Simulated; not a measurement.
# O6NMoSr2, a composed functional: a self-consistent calculation at fixed positions

Program: an electronic-structure code (development build), plane waves with its own PAW datasets. The cell is a known structure type with other elements put in, at an estimated volume. It was generated, and needn't be a real material.

## Input

Lengths are in Å, energies in eV and positions fractional. Keys for the starting density, mixing and convergence are left out.

```yaml
crystal:
  lattice:
    - [0.0, 5.548205, 0.0]
    - [5.548205, 0.0, 0.0]
    - [2.774102, 2.774102, -3.94692]
  atoms:
    - { symbol: O, position: [0.2426, 0.2426, 0.5148] }
    - { symbol: O, position: [0.7574, 0.7574, 0.4852] }
    - { symbol: "N", position: [0.5, 0.5, 0.0] }
    - { symbol: Mo, position: [0.0, 0.0, 0.0] }
    - { symbol: Sr, position: [0.75, 0.25, 0.5] }
    - { symbol: Sr, position: [0.25, 0.75, 0.5] }
    - { symbol: O, position: [0.2187, 0.2689, 0.0] }
    - { symbol: O, position: [0.2689, 0.7813, 0.0] }
    - { symbol: O, position: [0.7813, 0.7311, 0.0] }
    - { symbol: O, position: [0.7311, 0.2187, 0.0] }
kpoints:
  mp_grid: { grid: [2, 2, 3], shift: [0, 0, 0] }
magnetization:
  spin_polarized: false
scf:
  occupations: { method: fermi_dirac }
hamiltonian:
  pseudopotentials: { kind: paw }
  xc: { preset: r2scan0, exx: 0.124 }
basis:
  ecutwfc: 500
```

## Result

The hybrid ran on the mesh above. Its free energy and density were then corrected to a 4×4×5 mesh, by adding the change that an r2SCAN run showed between the two meshes.

- Free energy: -15870.2592 eV per cell, -1587.0259 eV per atom (its zero depends on the PAW datasets)
- Valence electrons: 75
- k-points at the start of the run: 8
- Spin: not polarised

Electrons near each atom are the smooth valence density's integral over a sphere (radii in Å: O 0.95, N 1.02, Mo 1.40, Sr 1.40). The spheres may overlap, only waves up to 11 Å⁻¹ are summed, and the values aren't ionic charges.

| Atom | Electrons |
|---|---|
| O 1 | 5.69 |
| O 2 | 5.69 |
| N 3 | 4.06 |
| Mo 4 | 13.71 |
| Sr 5 | 8.01 |
| Sr 6 | 8.01 |
| O 7 | 5.69 |
| O 8 | 5.69 |
| O 9 | 5.69 |
| O 10 | 5.69 |

Long-wave Fourier components of the smooth valence density, as its integral over the cell times exp(-iG·r), in electrons:

| h k l | d, Å | Re | Im |
|---|---|---|---|
| 0 1 1 | 4.539 | 7.53 | 0.00 |
| 1 0 1 | 4.539 | 7.54 | 0.00 |
| 0 1 0 | 4.539 | 7.54 | 0.00 |
| 1 0 0 | 4.539 | 7.54 | 0.00 |
| 0 0 1 | 3.947 | 11.3 | 0.00 |
| 1 1 1 | 3.923 | 10.7 | 0.00 |
| 1 -1 0 | 3.923 | 10.7 | 0.00 |
| 1 1 2 | 2.783 | 9.17 | 0.00 |
| 1 1 0 | 2.783 | 9.16 | 0.00 |
| 1 -1 1 | 2.783 | 9.15 | 0.00 |
| 1 -1 -1 | 2.783 | 9.17 | 0.00 |
| 0 2 1 | 2.774 | 10.4 | 0.00 |
| 2 0 1 | 2.774 | 10.4 | 0.00 |
| 0 1 2 | 2.377 | 2.76 | 0.00 |

This state isn't known to be the ground state.
